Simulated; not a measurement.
# CsCd4As3, RPBE: a self-consistent calculation at fixed positions

Program: an electronic-structure code (development build), plane waves with its own PAW datasets. The cell is strained, with displaced atoms. It was generated, and needn't be a real material.

## Input

Lengths are in Å, energies in eV and positions fractional. Keys for the starting density, mixing and convergence are left out.

```yaml
crystal:
  lattice:
    - [4.52997, -0.0011, -0.000887]
    - [-0.0011, 4.525494, 0.001314]
    - [-0.002127, 0.003151, 10.845415]
  atoms:
    - { symbol: Cs, position: [0.003209, 0.006235, 0.477652] }
    - { symbol: Cd, position: [0.988326, 0.474228, 0.16436] }
    - { symbol: Cd, position: [0.500088, 0.001631, 0.163472] }
    - { symbol: Cd, position: [0.014679, 0.461878, 0.835197] }
    - { symbol: Cd, position: [0.485873, 0.987167, 0.840765] }
    - { symbol: As, position: [0.490588, 0.46841, 0.309718] }
    - { symbol: As, position: [0.509252, 0.532529, 0.703104] }
    - { symbol: As, position: [0.007491, 0.99158, 0.007844] }
kpoints:
  mp_grid: { grid: [4, 4, 2], shift: [0.0, 0.0, 0.5] }
magnetization:
  spin_polarized: false
scf:
  occupations: { method: fermi_dirac }
  lower_state_search: "off"
hamiltonian:
  pseudopotentials: { kind: paw }
  xc: rpbe
basis:
  ecutwfc: 420
```

## Result

- Free energy: -53318.7866 eV per cell, -6664.8483 eV per atom (its zero depends on the PAW datasets)
- Energy extrapolated to zero smearing: -53318.7803 eV per cell
- Valence electrons: 134
- k-points at the start of the run: 16
- Spin: not polarised

Electrons near each atom are the smooth valence density's integral over a sphere (radii in Å: Cs 1.40, Cd 1.40, As 1.40). The spheres may overlap, only waves up to 11 Å⁻¹ are summed, and the values aren't ionic charges.

| Atom | Electrons |
|---|---|
| Cs 1 | 6.70 |
| Cd 2 | 18.72 |
| Cd 3 | 18.73 |
| Cd 4 | 18.72 |
| Cd 5 | 18.74 |
| As 6 | 14.03 |
| As 7 | 14.05 |
| As 8 | 14.08 |

Long-wave Fourier components of the smooth valence density, as its integral over the cell times exp(-iG·r), in electrons:

| h k l | d, Å | Re | Im |
|---|---|---|---|
| 0 0 1 | 10.845 | 37.0 | -1.72 |
| 0 0 2 | 5.423 | -33.6 | 2.46 |
| 1 0 0 | 4.530 | -7.27 | -2.47 |
| 0 1 0 | 4.526 | -6.14 | -4.89 |
| 1 0 -1 | 4.181 | 12.4 | -0.01 |
| 1 0 1 | 4.179 | 16.6 | -2.65 |
| 0 1 1 | 4.177 | 11.1 | -3.32 |
| 0 1 -1 | 4.176 | 20.5 | -0.01 |
| 0 0 3 | 3.615 | -33.5 | -4.56 |
| 1 0 -2 | 3.477 | 26.8 | 1.79 |
| 1 0 2 | 3.476 | 35.0 | -1.73 |
| 0 1 2 | 3.475 | 35.0 | 1.69 |
| 0 1 -2 | 3.474 | 29.8 | 3.39 |
| 1 -1 0 | 3.202 | -20.5 | 4.65 |

This state isn't known to be the ground state.
